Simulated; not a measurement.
# In4H4, BLYP: a self-consistent calculation at fixed positions

Program: an electronic-structure code (development build), plane waves with its own PAW datasets. The cell is a known structure type with other elements put in, at an estimated volume. It was generated, and needn't be a real material.

## Input

Lengths are in Å, energies in eV and positions fractional. Keys for the starting density, mixing and convergence are left out.

```yaml
crystal:
  lattice:
    - [7.321752, 0.0, 0.0]
    - [0.0, 3.550584, 0.0]
    - [0.0, 0.0, 5.285728]
  atoms:
    - { symbol: In, position: [0.028, 0.25, 0.611] }
    - { symbol: In, position: [0.472, 0.75, 0.111] }
    - { symbol: In, position: [0.528, 0.25, 0.889] }
    - { symbol: In, position: [0.972, 0.75, 0.389] }
    - { symbol: H, position: [0.18, 0.25, 0.125] }
    - { symbol: H, position: [0.32, 0.75, 0.625] }
    - { symbol: H, position: [0.68, 0.25, 0.375] }
    - { symbol: H, position: [0.82, 0.75, 0.875] }
kpoints:
  mp_grid: { grid: [3, 5, 4], shift: [0.5, 0.0, 0.0] }
magnetization:
  spin_polarized: false
scf:
  occupations: { method: fermi_dirac }
  lower_state_search: "off"
hamiltonian:
  pseudopotentials: { kind: paw }
  xc: blyp
basis:
  ecutwfc: 420
```

## Result

- Free energy: -22502.0947 eV per cell, -2812.7618 eV per atom (its zero depends on the PAW datasets)
- Energy extrapolated to zero smearing: -22502.0569 eV per cell
- Valence electrons: 56
- k-points at the start of the run: 18
- Spin: not polarised

Electrons near each atom are the smooth valence density's integral over a sphere (radii in Å: In 1.40, H 0.66). The spheres may overlap, only waves up to 11 Å⁻¹ are summed, and the values aren't ionic charges.

| Atom | Electrons |
|---|---|
| In 1 | 12.09 |
| In 2 | 12.09 |
| In 3 | 12.09 |
| In 4 | 12.09 |
| H 5 | 0.55 |
| H 6 | 0.55 |
| H 7 | 0.55 |
| H 8 | 0.55 |

Long-wave Fourier components of the smooth valence density, as its integral over the cell times exp(-iG·r), in electrons:

| h k l | d, Å | Re | Im |
|---|---|---|---|
| 1 0 1 | 4.286 | -28.0 | 0.00 |
| 1 0 -1 | 4.286 | -28.0 | 0.00 |
| 2 0 0 | 3.661 | 30.9 | 0.00 |
| 2 0 1 | 3.010 | 5.08 | 0.00 |
| 2 0 -1 | 3.010 | -5.08 | 0.00 |
| 0 1 1 | 2.947 | 16.8 | 0.00 |
| 0 1 -1 | 2.947 | -16.8 | 0.00 |
| 1 1 1 | 2.734 | 1.97 | 0.00 |
| 1 1 -1 | 2.734 | 1.97 | 0.00 |
| 1 -1 1 | 2.734 | -1.97 | 0.00 |
| 1 -1 -1 | 2.734 | -1.97 | 0.00 |
| 0 0 2 | 2.643 | 5.03 | 0.00 |
| 2 1 0 | 2.549 | -10.7 | 0.00 |
| 2 -1 0 | 2.549 | 10.7 | 0.00 |

This state isn't known to be the ground state.
